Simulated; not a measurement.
# Rh4Ge4, PBE: a self-consistent calculation at fixed positions

Program: an electronic-structure code (development build), plane waves with its own PAW datasets. The cell matches entry 9008941 of the Crystallography Open Database, at 1.005 times its volume per atom.

## Input

Lengths are in Å, energies in eV and positions fractional. Keys for the starting density, mixing and convergence are left out.

```yaml
crystal:
  lattice:
    - [6.49025245, 0.0, 0.0]
    - [0.0, 5.70901836, 0.0]
    - [0.0, 0.0, 3.25514205]
  atoms:
    - { symbol: Rh, position: [0.202, 0.007, 0.25] }
    - { symbol: Rh, position: [0.798, 0.993, 0.75] }
    - { symbol: Rh, position: [0.702, 0.493, 0.75] }
    - { symbol: Rh, position: [0.298, 0.507, 0.25] }
    - { symbol: Ge, position: [0.564, 0.191, 0.25] }
    - { symbol: Ge, position: [0.436, 0.809, 0.75] }
    - { symbol: Ge, position: [0.064, 0.309, 0.75] }
    - { symbol: Ge, position: [0.936, 0.691, 0.25] }
kpoints:
  mp_grid: { grid: [3, 3, 6], shift: [0.0, 0.5, 0.0] }
magnetization:
  spin_polarized: false
scf:
  occupations: { method: fermi_dirac, width: 0.0359 }
hamiltonian:
  pseudopotentials: { kind: paw }
  xc: pbe
basis:
  ecutwfc: 420
```

## Result

- Free energy: -42795.7240 eV per cell, -5349.4655 eV per atom (its zero depends on the PAW datasets)
- Energy extrapolated to zero smearing: -42795.7089 eV per cell
- Valence electrons: 124
- k-points at the start of the run: 16
- Spin: not polarised

Electrons near each atom are the smooth valence density's integral over a sphere (radii in Å: Rh 1.40, Ge 1.40). The spheres may overlap, only waves up to 11 Å⁻¹ are summed, and the values aren't ionic charges.

| Atom | Electrons |
|---|---|
| Rh 1 | 16.54 |
| Rh 2 | 16.54 |
| Rh 3 | 16.54 |
| Rh 4 | 16.54 |
| Ge 5 | 13.31 |
| Ge 6 | 13.31 |
| Ge 7 | 13.31 |
| Ge 8 | 13.31 |

Long-wave Fourier components of the smooth valence density, as its integral over the cell times exp(-iG·r), in electrons:

| h k l | d, Å | Re | Im |
|---|---|---|---|
| 1 1 0 | 4.287 | 0.74 | 0.00 |
| 1 -1 0 | 4.287 | 0.74 | 0.00 |
| 2 0 0 | 3.245 | -9.71 | 0.00 |
| 1 0 1 | 2.910 | -25.0 | 0.00 |
| 1 0 -1 | 2.910 | 25.0 | 0.00 |
| 0 2 0 | 2.854 | 13.3 | 0.00 |
| 2 1 0 | 2.821 | -25.9 | 0.00 |
| 2 -1 0 | 2.821 | 25.9 | 0.00 |
| 1 2 0 | 2.613 | 6.22 | 0.00 |
| 1 -2 0 | 2.613 | -6.22 | 0.00 |
| 1 1 1 | 2.592 | 29.7 | 0.00 |
| 1 1 -1 | 2.592 | -29.7 | 0.00 |
| 1 -1 1 | 2.592 | -29.7 | 0.00 |
| 1 -1 -1 | 2.592 | 29.7 | 0.00 |

This state isn't known to be the ground state.
